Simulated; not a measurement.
# Ti2Ge2Tb2, r2SCAN: a self-consistent calculation at fixed positions

Program: an electronic-structure code (development build), plane waves with its own PAW datasets. The cell is disordered. It was generated, and needn't be a real material.

## Input

Lengths are in Å, energies in eV and positions fractional. Keys for the starting density, mixing and convergence are left out.

```yaml
crystal:
  lattice:
    - [5.220445, -0.18663, 0.207565]
    - [0.922297, 4.750781, 0.204928]
    - [-0.130991, -0.568043, 4.974248]
  atoms:
    - { symbol: Ti, position: [0.227878, 0.254771, 0.078864] }
    - { symbol: Ti, position: [0.432802, 0.650918, 0.817509] }
    - { symbol: Ge, position: [0.089257, 0.626624, 0.483089] }
    - { symbol: Ge, position: [0.3389, 0.051695, 0.520906] }
    - { symbol: Tb, position: [0.901467, 0.812379, 0.022179] }
    - { symbol: Tb, position: [0.815906, 0.205163, 0.551114] }
kpoints:
  mp_grid: { grid: [4, 4, 4], shift: [0.0, 0.0, 0.5] }
magnetization:
  spin_polarized: false
scf:
  occupations: { method: gaussian, width: 0.0384 }
  lower_state_search: standard
hamiltonian:
  pseudopotentials: { kind: paw }
  xc: r2scan
basis:
  ecutwfc: 500
```

## Result

- Free energy: -33515.5492 eV per cell, -5585.9249 eV per atom (its zero depends on the PAW datasets)
- Energy extrapolated to zero smearing: -33515.5460 eV per cell
- Valence electrons: 90
- k-points at the start of the run: 32
- Spin: not polarised

Electrons near each atom are the smooth valence density's integral over a sphere (radii in Å: Ti 1.40, Ge 1.40, Tb 1.40). The spheres may overlap, only waves up to 11 Å⁻¹ are summed, and the values aren't ionic charges.

| Atom | Electrons |
|---|---|
| Ti 1 | 10.88 |
| Ti 2 | 11.00 |
| Ge 3 | 13.35 |
| Ge 4 | 13.25 |
| Tb 5 | 17.09 |
| Tb 6 | 17.07 |

Long-wave Fourier components of the smooth valence density, as its integral over the cell times exp(-iG·r), in electrons:

| h k l | d, Å | Re | Im |
|---|---|---|---|
| 1 0 0 | 5.161 | 15.3 | -7.34 |
| 0 0 1 | 4.992 | -10.6 | 7.28 |
| 0 1 0 | 4.769 | 7.04 | 2.37 |
| 1 1 0 | 3.817 | -1.49 | 9.97 |
| 1 0 1 | 3.642 | -2.89 | -6.98 |
| 0 1 -1 | 3.591 | -0.15 | 17.0 |
| 1 0 -1 | 3.537 | 3.04 | 11.0 |
| 0 1 1 | 3.322 | -6.26 | 12.8 |
| 1 -1 0 | 3.255 | -2.26 | -2.08 |
| 1 1 -1 | 3.094 | -14.8 | -5.41 |
| 1 1 1 | 2.975 | -0.77 | 19.4 |
| 1 -1 1 | 2.821 | 27.2 | -3.01 |
| 1 -1 -1 | 2.641 | 40.3 | 7.42 |
| 2 0 0 | 2.580 | -5.52 | 20.1 |

This state isn't known to be the ground state.
